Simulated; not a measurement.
# CrCl2, CAM-B3LYP: a self-consistent calculation at fixed positions

Program: an electronic-structure code (development build), plane waves with its own PAW datasets. The cell is a known structure type with other elements put in, at an estimated volume. It was generated, and needn't be a real material.

## Input

Lengths are in Å, energies in eV and positions fractional. Keys for the starting density, mixing and convergence are left out.

```yaml
crystal:
  lattice:
    - [1.77944, 3.082077, 0.0]
    - [-1.77944, 3.082077, 0.0]
    - [-1.77944, 1.027356, 5.834396]
  atoms:
    - { symbol: Cr, position: [0.0, 0.0, 0.0], spin: 3.0 }
    - { symbol: Cl, position: [0.25, 0.5, 0.75] }
    - { symbol: Cl, position: [0.75, 0.5, 0.25] }
kpoints:
  mp_grid: { grid: [6, 6, 3], shift: [0, 0, 0] }
magnetization:
  spin_polarized: true
scf:
  occupations: { method: fermi_dirac }
hamiltonian:
  pseudopotentials: { kind: paw }
  xc: cam_b3lyp
basis:
  ecutwfc: 420
```

## Result

- Free energy: -5557.8199 eV per cell, -1852.6066 eV per atom (its zero depends on the PAW datasets)
- Energy extrapolated to zero smearing: -5557.8199 eV per cell
- Valence electrons: 28
- k-points at the start of the run: 34
- Spin: collinear
- Total spin moment of the cell: about 4.0 μB

Electrons near each atom are the smooth valence density's integral over a sphere (radii in Å: Cr 1.40, Cl 1.28). The spheres may overlap, only waves up to 11 Å⁻¹ are summed, and the values aren't ionic charges. The spin moments are the program's own, from other spheres that don't overlap.

| Atom | Electrons | Spin moment, μB |
|---|---|---|
| Cr 1 | 12.93 | 3.54 |
| Cl 2 | 6.29 | 0.04 |
| Cl 3 | 6.29 | 0.04 |

Long-wave Fourier components of the smooth valence density, as the integral over the cell of the density times exp(-iG·r), in electrons:

| h k l | d, Å | Re | Im |
|---|---|---|---|
| 0 0 1 | 5.834 | 12.2 | 0.00 |
| 0 1 1 | 3.035 | 9.42 | 0.00 |
| 1 1 0 | 3.035 | 9.37 | 0.00 |
| 1 0 0 | 3.035 | 9.37 | 0.00 |
| 0 0 2 | 2.917 | 2.45 | 0.00 |
| 0 1 0 | 2.907 | 2.42 | 0.00 |
| 1 1 1 | 2.907 | 2.42 | 0.00 |
| 1 0 -1 | 2.907 | 2.42 | 0.00 |
| 1 1 -1 | 2.520 | 13.5 | 0.00 |
| 0 1 2 | 2.520 | 13.7 | 0.00 |
| 1 0 1 | 2.520 | 13.5 | 0.00 |
| 0 1 -1 | 2.313 | 7.59 | 0.00 |
| 1 0 -2 | 2.313 | 7.64 | 0.00 |
| 1 1 2 | 2.313 | 7.64 | 0.00 |

This state isn't known to be the ground state.
